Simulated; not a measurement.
# H4TlLa2, r2SCAN: a self-consistent calculation at fixed positions

Program: an electronic-structure code (development build), plane waves with its own PAW datasets. The cell is a known structure type with other elements put in, then strained and with its atoms displaced. It was generated, and needn't be a real material.

## Input

Lengths are in Å, energies in eV and positions fractional. Keys for the starting density, mixing and convergence are left out.

```yaml
crystal:
  lattice:
    - [-3.204159, 2.996221, 4.139169]
    - [2.80912, -2.965561, 3.809252]
    - [3.146948, 2.90835, -4.115407]
  atoms:
    - { symbol: H, position: [0.211606, 0.209764, 0.430653] }
    - { symbol: H, position: [0.210186, 0.784272, 0.993765] }
    - { symbol: H, position: [0.792995, 0.786106, 0.57691] }
    - { symbol: H, position: [0.785066, 0.214433, 0.002299] }
    - { symbol: Tl, position: [0.000904, 0.995097, 0.998766] }
    - { symbol: La, position: [0.742376, 0.246619, 0.493879] }
    - { symbol: La, position: [0.246755, 0.74926, 0.502537] }
kpoints:
  mp_grid: { grid: [4, 4, 4], shift: [0.5, 0.5, 0.5] }
magnetization:
  spin_polarized: false
scf:
  occupations: { method: methfessel_paxton, width: 0.0358 }
  lower_state_search: "off"
hamiltonian:
  pseudopotentials: { kind: paw }
  xc: r2scan
basis:
  ecutwfc: 500
```

## Result

- Free energy: -24050.5844 eV per cell, -3435.7978 eV per atom (its zero depends on the PAW datasets)
- Energy extrapolated to zero smearing: -24050.5842 eV per cell
- Valence electrons: 39
- k-points at the start of the run: 32
- Spin: not polarised

Electrons near each atom are the smooth valence density's integral over a sphere (radii in Å: H 0.66, Tl 1.40, La 1.40). The spheres may overlap, only waves up to 11 Å⁻¹ are summed, and the values aren't ionic charges.

| Atom | Electrons |
|---|---|
| H 1 | 0.64 |
| H 2 | 0.65 |
| H 3 | 0.66 |
| H 4 | 0.64 |
| Tl 5 | 11.70 |
| La 6 | 8.12 |
| La 7 | 8.12 |

Long-wave Fourier components of the smooth valence density, as its integral over the cell times exp(-iG·r), in electrons:

| h k l | d, Å | Re | Im |
|---|---|---|---|
| 1 0 -1 | 4.995 | 10.6 | -0.13 |
| 1 0 0 | 4.747 | 10.5 | -0.06 |
| 0 1 -1 | 4.718 | 10.8 | 0.23 |
| 0 1 0 | 4.534 | 10.4 | 0.29 |
| 1 -1 0 | 4.224 | -2.94 | -0.68 |
| 0 0 1 | 4.146 | -2.76 | -0.01 |
| 1 1 -1 | 3.959 | 0.59 | -0.21 |
| 2 0 -1 | 3.005 | 14.8 | 0.29 |
| 1 -1 -1 | 2.966 | 12.3 | -0.22 |
| 1 1 -2 | 2.962 | 14.5 | 0.18 |
| 1 -1 1 | 2.952 | 12.3 | 0.10 |
| 0 2 -1 | 2.785 | 13.2 | 0.51 |
| 1 1 0 | 2.773 | 13.1 | 0.50 |
| 2 -1 -1 | 2.606 | 5.40 | -0.31 |

This state isn't known to be the ground state.
